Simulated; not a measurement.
# Pt4Sr2, PBE: a self-consistent calculation at fixed positions

Program: an electronic-structure code (development build), plane waves with its own PAW datasets. The cell is a known structure type with other elements put in, at an estimated volume. It was generated, and needn't be a real material.

## Input

Lengths are in Å, energies in eV and positions fractional. Keys for the starting density, mixing and convergence are left out.

```yaml
crystal:
  lattice:
    - [3.749513, 0.0, 0.0]
    - [0.0, 3.749513, 0.0]
    - [0.0, 0.0, 7.649922]
  atoms:
    - { symbol: Pt, position: [0.0, 0.0, 0.0] }
    - { symbol: Pt, position: [0.5, 0.5, 0.0] }
    - { symbol: Pt, position: [0.5, 0.0, 0.63] }
    - { symbol: Pt, position: [0.0, 0.5, 0.37] }
    - { symbol: Sr, position: [0.5, 0.0, 0.27] }
    - { symbol: Sr, position: [0.0, 0.5, 0.73] }
kpoints:
  mp_grid: { grid: [5, 5, 3], shift: [0.0, 0.0, 0.0] }
magnetization:
  spin_polarized: false
scf:
  occupations: { method: fermi_dirac }
  lower_state_search: "off"
hamiltonian:
  pseudopotentials: { kind: paw }
  xc: pbe
basis:
  ecutwfc: 420
```

## Result

- Free energy: -57178.1861 eV per cell, -9529.6977 eV per atom (its zero depends on the PAW datasets)
- Energy extrapolated to zero smearing: -57178.1286 eV per cell
- Valence electrons: 92
- k-points at the start of the run: 12
- Spin: not polarised

Electrons near each atom are the smooth valence density's integral over a sphere (radii in Å: Pt 1.40, Sr 1.40). The spheres may overlap, only waves up to 11 Å⁻¹ are summed, and the values aren't ionic charges.

| Atom | Electrons |
|---|---|
| Pt 1 | 17.20 |
| Pt 2 | 17.20 |
| Pt 3 | 17.01 |
| Pt 4 | 17.01 |
| Sr 5 | 8.63 |
| Sr 6 | 8.63 |

Long-wave Fourier components of the smooth valence density, as its integral over the cell times exp(-iG·r), in electrons:

| h k l | d, Å | Re | Im |
|---|---|---|---|
| 0 0 1 | 7.650 | 8.25 | 0.00 |
| 0 0 2 | 3.825 | 12.8 | 0.00 |
| 0 1 1 | 3.367 | 0.00 | 6.94 |
| 0 1 -1 | 3.367 | 0.00 | -6.94 |
| 1 0 1 | 3.367 | 0.00 | -6.94 |
| 1 0 -1 | 3.367 | 0.00 | 6.94 |
| 0 1 2 | 2.678 | 0.00 | -17.4 |
| 0 1 -2 | 2.678 | 0.00 | 17.4 |
| 1 0 2 | 2.678 | 0.00 | 17.4 |
| 1 0 -2 | 2.678 | 0.00 | -17.4 |
| 1 1 0 | 2.651 | -7.93 | 0.00 |
| 1 -1 0 | 2.651 | -7.93 | 0.00 |
| 0 0 3 | 2.550 | 35.0 | 0.00 |
| 1 1 1 | 2.505 | 31.1 | 0.00 |

This state isn't known to be the ground state.
